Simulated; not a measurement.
# ReCs2O6Ca, a composed functional: a self-consistent calculation at fixed positions

Program: an electronic-structure code (development build), plane waves with its own PAW datasets. The cell is a known structure type with other elements put in, at an estimated volume. It was generated, and needn't be a real material.

## Input

Lengths are in Å, energies in eV and positions fractional. Keys for the starting density, mixing and convergence are left out.

```yaml
crystal:
  lattice:
    - [0.0, 6.128873, 0.0]
    - [6.128873, 0.0, 0.0]
    - [3.064437, 3.064437, -4.352819]
  atoms:
    - { symbol: Re, position: [0.0, 0.0, 0.0] }
    - { symbol: Cs, position: [0.75, 0.25, 0.5] }
    - { symbol: Cs, position: [0.25, 0.75, 0.5] }
    - { symbol: O, position: [0.257, 0.212, 0.0] }
    - { symbol: O, position: [0.212, 0.743, 0.0] }
    - { symbol: O, position: [0.743, 0.788, 0.0] }
    - { symbol: O, position: [0.788, 0.257, 0.0] }
    - { symbol: O, position: [0.231, 0.231, 0.538] }
    - { symbol: O, position: [0.769, 0.769, 0.462] }
    - { symbol: Ca, position: [0.5, 0.5, 0.0] }
kpoints:
  mp_grid: { grid: [4, 4, 4], shift: [0.0, 0.0, 0.5] }
magnetization:
  spin_polarized: false
scf:
  occupations: { method: fermi_dirac }
  lower_state_search: "off"
hamiltonian:
  pseudopotentials: { kind: paw }
  xc: { exchange: { rpbe: 0.46, b88: 0.54 }, correlation: lda }
basis:
  ecutwfc: 420
```

## Result

- Free energy: -27789.5140 eV per cell, -2778.9514 eV per atom (its zero depends on the PAW datasets)
- Energy extrapolated to zero smearing: -27789.3876 eV per cell
- Valence electrons: 79
- k-points at the start of the run: 12
- Spin: not polarised

Electrons near each atom are the smooth valence density's integral over a sphere (radii in Å: Re 1.40, Cs 1.40, O 0.95, Ca 1.40). The spheres may overlap, only waves up to 11 Å⁻¹ are summed, and the values aren't ionic charges.

| Atom | Electrons |
|---|---|
| Re 1 | 13.66 |
| Cs 2 | 6.78 |
| Cs 3 | 6.78 |
| O 4 | 5.60 |
| O 5 | 5.60 |
| O 6 | 5.60 |
| O 7 | 5.60 |
| O 8 | 5.61 |
| O 9 | 5.61 |
| Ca 10 | 8.62 |

Long-wave Fourier components of the smooth valence density, as its integral over the cell times exp(-iG·r), in electrons:

| h k l | d, Å | Re | Im |
|---|---|---|---|
| 0 1 0 | 5.011 | 7.17 | 0.00 |
| 1 0 0 | 5.011 | 7.17 | 0.00 |
| 0 1 1 | 5.011 | 7.17 | 0.00 |
| 1 0 1 | 5.011 | 7.17 | 0.00 |
| 0 0 1 | 4.353 | 18.4 | 0.00 |
| 1 -1 0 | 4.334 | 17.8 | 0.00 |
| 1 1 1 | 4.334 | 17.8 | 0.00 |
| 1 1 0 | 3.071 | 11.1 | 0.00 |
| 1 -1 1 | 3.071 | 11.1 | 0.00 |
| 1 -1 -1 | 3.071 | 11.1 | 0.00 |
| 1 1 2 | 3.071 | 11.1 | 0.00 |
| 0 2 1 | 3.064 | 12.1 | 0.00 |
| 2 0 1 | 3.064 | 12.1 | 0.00 |
| 0 1 2 | 2.623 | 0.47 | 0.00 |

This state isn't known to be the ground state.
